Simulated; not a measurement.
# Cu2La2Se2O2, PBE +U: a self-consistent calculation at fixed positions

Program: an electronic-structure code (development build), plane waves with its own PAW datasets. The cell is strained, with displaced atoms. It was generated, and needn't be a real material.

## Input

Lengths are in Å, energies in eV and positions fractional. Keys for the starting density, mixing and convergence are left out.

```yaml
crystal:
  lattice:
    - [3.915448, 0.032413, 0.058027]
    - [0.032413, 4.059426, 0.021599]
    - [0.125518, 0.046721, 9.18479]
  atoms:
    - { symbol: Cu, position: [0.269456, 0.694288, 0.504672] }
    - { symbol: Cu, position: [0.776195, 0.229392, 0.496741] }
    - { symbol: La, position: [0.27593, 0.175732, 0.135958] }
    - { symbol: La, position: [0.728922, 0.774117, 0.855645] }
    - { symbol: Se, position: [0.29643, 0.279788, 0.649665] }
    - { symbol: Se, position: [0.750023, 0.719584, 0.312937] }
    - { symbol: O, position: [0.209411, 0.783282, 0.971753] }
    - { symbol: O, position: [0.748352, 0.316162, 0.9991] }
kpoints:
  mp_grid: { grid: [5, 5, 2], shift: [0.0, 0.0, 0.0] }
magnetization:
  spin_polarized: true
scf:
  occupations: { method: cold, width: 0.1308 }
hamiltonian:
  pseudopotentials: { kind: paw }
  xc: pbe
  hubbard:
    projectors: all-electron-ortho-atomic
    sites: [{ species: Cu, l: d, u_eff: 6.12 }]
basis:
  ecutwfc: 420
```

## Result

- Free energy: -37832.4310 eV per cell, -4729.0539 eV per atom (its zero depends on the PAW datasets)
- Energy extrapolated to zero smearing: -37832.4310 eV per cell
- Valence electrons: 104
- k-points at the start of the run: 26
- Spin: collinear, with every site's spin moment under 0.01 μB

Electrons near each atom are the smooth valence density's integral over a sphere (radii in Å: Cu 1.40, La 1.40, Se 1.40, O 0.95). The spheres may overlap, only waves up to 11 Å⁻¹ are summed, and the values aren't ionic charges.

| Atom | Electrons |
|---|---|
| Cu 1 | 18.73 |
| Cu 2 | 18.59 |
| La 3 | 8.31 |
| La 4 | 8.41 |
| Se 5 | 15.36 |
| Se 6 | 15.13 |
| O 7 | 5.76 |
| O 8 | 5.70 |

Long-wave Fourier components of the smooth valence density, as its integral over the cell times exp(-iG·r), in electrons:

| h k l | d, Å | Re | Im |
|---|---|---|---|
| 0 0 1 | 9.182 | -27.7 | -0.20 |
| 0 0 2 | 4.591 | 28.0 | -1.70 |
| 0 1 0 | 4.059 | -5.69 | 0.05 |
| 1 0 0 | 3.914 | -3.42 | 0.67 |
| 0 1 1 | 3.726 | 18.2 | 2.74 |
| 0 1 -1 | 3.699 | -4.63 | 4.58 |
| 1 0 1 | 3.638 | 15.8 | -0.32 |
| 1 0 -1 | 3.564 | -12.6 | 4.91 |
| 0 0 3 | 3.061 | -7.39 | 9.96 |
| 0 1 2 | 3.056 | -28.3 | -5.69 |
| 0 1 -2 | 3.026 | 23.2 | -5.51 |
| 1 0 2 | 3.021 | -22.8 | -0.85 |
| 1 0 -2 | 2.938 | 27.8 | -8.13 |
| 1 1 0 | 2.840 | 9.74 | 3.04 |

This state isn't known to be the ground state.
